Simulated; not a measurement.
# HfOs, a composed functional +U: a self-consistent calculation at fixed positions

Program: an electronic-structure code (development build), plane waves with its own PAW datasets. The cell is a known structure type with other elements put in, then strained and with its atoms displaced. It was generated, and needn't be a real material.

## Input

Lengths are in Å, energies in eV and positions fractional. Keys for the starting density, mixing and convergence are left out.

```yaml
crystal:
  lattice:
    - [3.239949, -0.000211, -0.0049]
    - [-0.000211, 3.22172, -0.001024]
    - [-0.0049, -0.001024, 3.231889]
  atoms:
    - { symbol: Hf, position: [0.477064, 0.493422, 0.473267] }
    - { symbol: Os, position: [0.013668, 0.982936, 0.02143] }
kpoints:
  mp_grid: { grid: [6, 6, 6], shift: [0.0, 0.0, 0.5] }
magnetization:
  spin_polarized: false
scf:
  occupations: { method: fermi_dirac }
  lower_state_search: "off"
hamiltonian:
  pseudopotentials: { kind: paw }
  xc: { exchange: rpw86, correlation: lda }
  hubbard:
    projectors: all-electron-ortho-atomic
    sites: [{ species: Os, l: d, u_eff: 0.81 }]
basis:
  ecutwfc: 420
```

## Result

- Free energy: -27425.1425 eV per cell, -13712.5712 eV per atom (its zero depends on the PAW datasets)
- Energy extrapolated to zero smearing: -27425.1362 eV per cell
- Valence electrons: 42
- k-points at the start of the run: 108
- Spin: not polarised

Electrons near each atom are the smooth valence density's integral over a sphere (radii in Å: Hf 1.40, Os 1.40). The spheres may overlap, only waves up to 11 Å⁻¹ are summed, and the values aren't ionic charges.

| Atom | Electrons |
|---|---|
| Hf 1 | 24.32 |
| Os 2 | 15.06 |

Eigenvalues of the Hubbard occupation matrices (for one spin):

- Os 2 5d: 0.56 0.58 0.80 0.81 0.81

Long-wave Fourier components of the smooth valence density, as its integral over the cell times exp(-iG·r), in electrons:

| h k l | d, Å | Re | Im |
|---|---|---|---|
| 1 0 0 | 3.240 | -8.27 | -3.51 |
| 0 0 1 | 3.232 | -8.27 | -4.41 |
| 0 1 0 | 3.222 | -8.45 | 0.31 |
| 1 0 -1 | 2.292 | 20.5 | -0.02 |
| 1 0 1 | 2.285 | 19.5 | 2.88 |
| 1 -1 0 | 2.285 | 20.2 | 0.19 |
| 1 1 0 | 2.284 | 20.2 | 2.71 |
| 0 1 -1 | 2.282 | 20.1 | -0.22 |
| 0 1 1 | 2.281 | 20.0 | 2.72 |
| 1 1 -1 | 1.868 | -6.80 | 0.49 |
| 1 -1 -1 | 1.867 | -6.73 | 0.47 |
| 1 -1 1 | 1.864 | -6.57 | -4.37 |
| 1 1 1 | 1.863 | -6.08 | -4.33 |
| 2 0 0 | 1.620 | 11.7 | 2.02 |

This state isn't known to be the ground state.
